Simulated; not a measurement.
# O6Ho2H6, PBE: a self-consistent calculation at fixed positions

Program: an electronic-structure code (development build), plane waves with its own PAW datasets. The cell is a slab in vacuum. It was generated, and needn't be a real material.

## Input

Lengths are in Å, energies in eV and positions fractional. Keys for the starting density, mixing and convergence are left out.

```yaml
crystal:
  lattice:
    - [3.650829, 0.0, 0.0]
    - [0.090468, 6.422917, 0.0]
    - [0.0, 0.0, 18.477662]
  atoms:
    - { symbol: O, position: [0.251557, 0.125984, 0.154394] }
    - { symbol: O, position: [0.753555, 0.777291, 0.176335] }
    - { symbol: O, position: [0.265107, 0.540586, 0.088917] }
    - { symbol: O, position: [0.780979, 0.149133, 0.269484] }
    - { symbol: O, position: [0.251693, 0.505021, 0.240956] }
    - { symbol: O, position: [0.758525, 0.258073, 0.036514] }
    - { symbol: Ho, position: [0.229485, 0.896033, 0.258428] }
    - { symbol: Ho, position: [0.751899, 0.383555, 0.161124] }
    - { symbol: H, position: [0.274325, 0.102772, 0.104699] }
    - { symbol: H, position: [0.73863, 0.895323, 0.142819] }
    - { symbol: H, position: [0.259131, 0.682711, 0.104718] }
    - { symbol: H, position: [0.746419, 0.702149, 0.024862] }
    - { symbol: H, position: [0.267836, 0.394559, 0.27089] }
    - { symbol: H, position: [0.757385, 0.095636, 0.022461] }
kpoints:
  mp_grid: { grid: [5, 3, 1], shift: [0.5, 0.5, 0.0] }
magnetization:
  spin_polarized: false
scf:
  occupations: { method: fermi_dirac }
  lower_state_search: "off"
hamiltonian:
  pseudopotentials: { kind: paw }
  xc: pbe
basis:
  ecutwfc: 420
```

## Result

- Free energy: -26134.7913 eV per cell, -1866.7708 eV per atom (its zero depends on the PAW datasets)
- Energy extrapolated to zero smearing: -26134.0402 eV per cell
- Valence electrons: 84
- k-points at the start of the run: 8
- Spin: not polarised

Electrons near each atom are the smooth valence density's integral over a sphere (radii in Å: O 0.95, Ho 1.40, H 0.66). The spheres may overlap, only waves up to 11 Å⁻¹ are summed, and the values aren't ionic charges.

| Atom | Electrons |
|---|---|
| O 1 | 5.86 |
| O 2 | 5.80 |
| O 3 | 5.70 |
| O 4 | 5.49 |
| O 5 | 5.89 |
| O 6 | 5.56 |
| Ho 7 | 18.80 |
| Ho 8 | 18.75 |
| H 9 | 1.15 |
| H 10 | 1.02 |
| H 11 | 1.09 |
| H 12 | 0.39 |
| H 13 | 1.25 |
| H 14 | 0.83 |

Long-wave Fourier components of the smooth valence density, as its integral over the cell times exp(-iG·r), in electrons:

| h k l | d, Å | Re | Im |
|---|---|---|---|
| 0 0 1 | 18.478 | 30.4 | -68.0 |
| 0 0 2 | 9.239 | -36.5 | -35.9 |
| 0 1 0 | 6.423 | -1.68 | -7.98 |
| 0 0 3 | 6.159 | -21.2 | 16.0 |
| 0 1 1 | 6.067 | -12.5 | -11.5 |
| 0 1 -1 | 6.067 | -7.35 | -7.76 |
| 0 1 2 | 5.274 | -19.6 | 7.19 |
| 0 1 -2 | 5.274 | 0.32 | -20.8 |
| 0 0 4 | 4.619 | 10.8 | 7.27 |
| 0 1 3 | 4.446 | 1.30 | 20.1 |
| 0 1 -3 | 4.446 | 21.7 | -10.8 |
| 0 1 4 | 3.750 | 18.4 | 2.27 |
| 0 1 -4 | 3.750 | 13.3 | 15.5 |
| 0 0 5 | 3.696 | 0.75 | -7.91 |

This state isn't known to be the ground state.
